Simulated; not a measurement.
# O3PbTi, HSE06: a self-consistent calculation at fixed positions

Program: an electronic-structure code (development build), plane waves with its own PAW datasets. The cell is strained, with displaced atoms. It was generated, and needn't be a real material.

## Input

Lengths are in Å, energies in eV and positions fractional. Keys for the starting density, mixing and convergence are left out.

```yaml
crystal:
  lattice:
    - [3.97857434, -0.01826904, 0.00329275]
    - [-0.01826904, 3.96634672, -0.00240906]
    - [0.0034875, -0.00255154, 4.20074295]
  atoms:
    - { symbol: O, position: [0.50550572, 0.00103434, 0.61956874] }
    - { symbol: O, position: [0.98844308, 0.50815537, 0.61637881] }
    - { symbol: O, position: [0.48937579, 0.5053458, 0.12635349] }
    - { symbol: Pb, position: [0.99633053, 0.004848, 0.00622914] }
    - { symbol: Ti, position: [0.50264326, 0.50340417, 0.52113045], spin: 1.0 }
kpoints:
  mp_grid: { grid: [3, 3, 3], shift: [0, 0, 0] }
magnetization:
  spin_polarized: true
scf:
  occupations: { method: fermi_dirac }
hamiltonian:
  pseudopotentials: { kind: paw }
  xc: hse06
basis:
  ecutwfc: 420
```

## Result

The hybrid ran on the mesh above. Its free energy and density were then corrected to a 5×5×4 mesh, by adding the change that a PBE run showed between the two meshes.

- Free energy: -16114.6918 eV per cell, -3222.9384 eV per atom (its zero depends on the PAW datasets)
- Valence electrons: 44
- k-points at the start of the run: 14
- Spin: collinear, with every site's spin moment under 0.01 μB

Electrons near each atom are the smooth valence density's integral over a sphere (radii in Å: O 0.95, Pb 1.40, Ti 1.40). The spheres may overlap, only waves up to 11 Å⁻¹ are summed, and the values aren't ionic charges.

| Atom | Electrons |
|---|---|
| O 1 | 5.71 |
| O 2 | 5.71 |
| O 3 | 5.80 |
| Pb 4 | 11.76 |
| Ti 5 | 12.11 |

Long-wave Fourier components of the smooth valence density, as the integral over the cell of the density times exp(-iG·r), in electrons:

| h k l | d, Å | Re | Im |
|---|---|---|---|
| 0 0 1 | 4.201 | -3.16 | 4.11 |
| 1 0 0 | 3.978 | -4.31 | 0.58 |
| 0 1 0 | 3.966 | -4.30 | 0.30 |
| 1 0 1 | 2.891 | 10.3 | 1.36 |
| 1 0 -1 | 2.886 | 11.4 | -2.38 |
| 0 1 -1 | 2.886 | 11.0 | -2.43 |
| 0 1 1 | 2.882 | 10.9 | 1.61 |
| 1 -1 0 | 2.822 | 9.38 | 0.42 |
| 1 1 0 | 2.796 | 9.29 | -0.09 |
| 1 -1 1 | 2.345 | 8.39 | -6.34 |
| 1 -1 -1 | 2.340 | 7.34 | 7.92 |
| 1 1 1 | 2.328 | 7.91 | -6.90 |
| 1 1 -1 | 2.327 | 7.76 | 7.32 |
| 0 0 2 | 2.100 | 9.98 | -11.4 |

This state isn't known to be the ground state. A hybrid can settle in a wrong state on a partly filled d or f shell, so these values are doubtful.
